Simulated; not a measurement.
# GeBr2, PBEsol: a self-consistent calculation at fixed positions

Program: an electronic-structure code (development build), plane waves with its own PAW datasets. The cell is a known structure type with other elements put in, then strained and with its atoms displaced. It was generated, and needn't be a real material.

## Input

Lengths are in Å, energies in eV and positions fractional. Keys for the starting density, mixing and convergence are left out.

```yaml
crystal:
  lattice:
    - [1.848581, 3.386056, -0.074759]
    - [-1.882867, 3.405851, -0.047354]
    - [-0.045056, -0.115909, 6.334092]
  atoms:
    - { symbol: Ge, position: [0.97157, 0.008848, 0.037229] }
    - { symbol: Br, position: [0.28971, 0.396084, 0.280005] }
    - { symbol: Br, position: [0.768019, 0.609561, 0.75494] }
kpoints:
  mp_grid: { grid: [6, 6, 3], shift: [0.0, 0.0, 0.0] }
magnetization:
  spin_polarized: false
scf:
  occupations: { method: methfessel_paxton, width: 0.0109 }
  lower_state_search: "off"
hamiltonian:
  pseudopotentials: { kind: paw }
  xc: pbesol
basis:
  ecutwfc: 420
```

## Result

- Free energy: -9727.7871 eV per cell, -3242.5957 eV per atom (its zero depends on the PAW datasets)
- Energy extrapolated to zero smearing: -9727.7871 eV per cell
- Valence electrons: 28
- k-points at the start of the run: 56
- Spin: not polarised

Electrons near each atom are the smooth valence density's integral over a sphere (radii in Å: Ge 1.40, Br 1.40). The spheres may overlap, only waves up to 11 Å⁻¹ are summed, and the values aren't ionic charges.

| Atom | Electrons |
|---|---|
| Ge 1 | 12.57 |
| Br 2 | 6.08 |
| Br 3 | 6.05 |

Long-wave Fourier components of the smooth valence density, as its integral over the cell times exp(-iG·r), in electrons:

| h k l | d, Å | Re | Im |
|---|---|---|---|
| 0 0 1 | 6.330 | 11.3 | -2.73 |
| 1 1 0 | 3.394 | 6.24 | 1.99 |
| 0 1 0 | 3.285 | 4.83 | -0.47 |
| 1 0 0 | 3.255 | 9.40 | 1.83 |
| 0 0 2 | 3.165 | 2.75 | -3.11 |
| 1 1 -1 | 3.038 | 4.50 | 3.77 |
| 1 1 1 | 2.947 | 13.9 | -2.53 |
| 1 0 -1 | 2.931 | 14.1 | 3.39 |
| 0 1 -1 | 2.921 | 12.9 | 1.98 |
| 0 1 1 | 2.910 | 6.00 | -2.31 |
| 1 0 1 | 2.860 | 4.45 | 0.94 |
| 1 1 -2 | 2.358 | 8.94 | 4.63 |
| 1 0 -2 | 2.304 | 6.35 | 4.93 |
| 0 1 -2 | 2.284 | 9.31 | 3.64 |

This state isn't known to be the ground state.
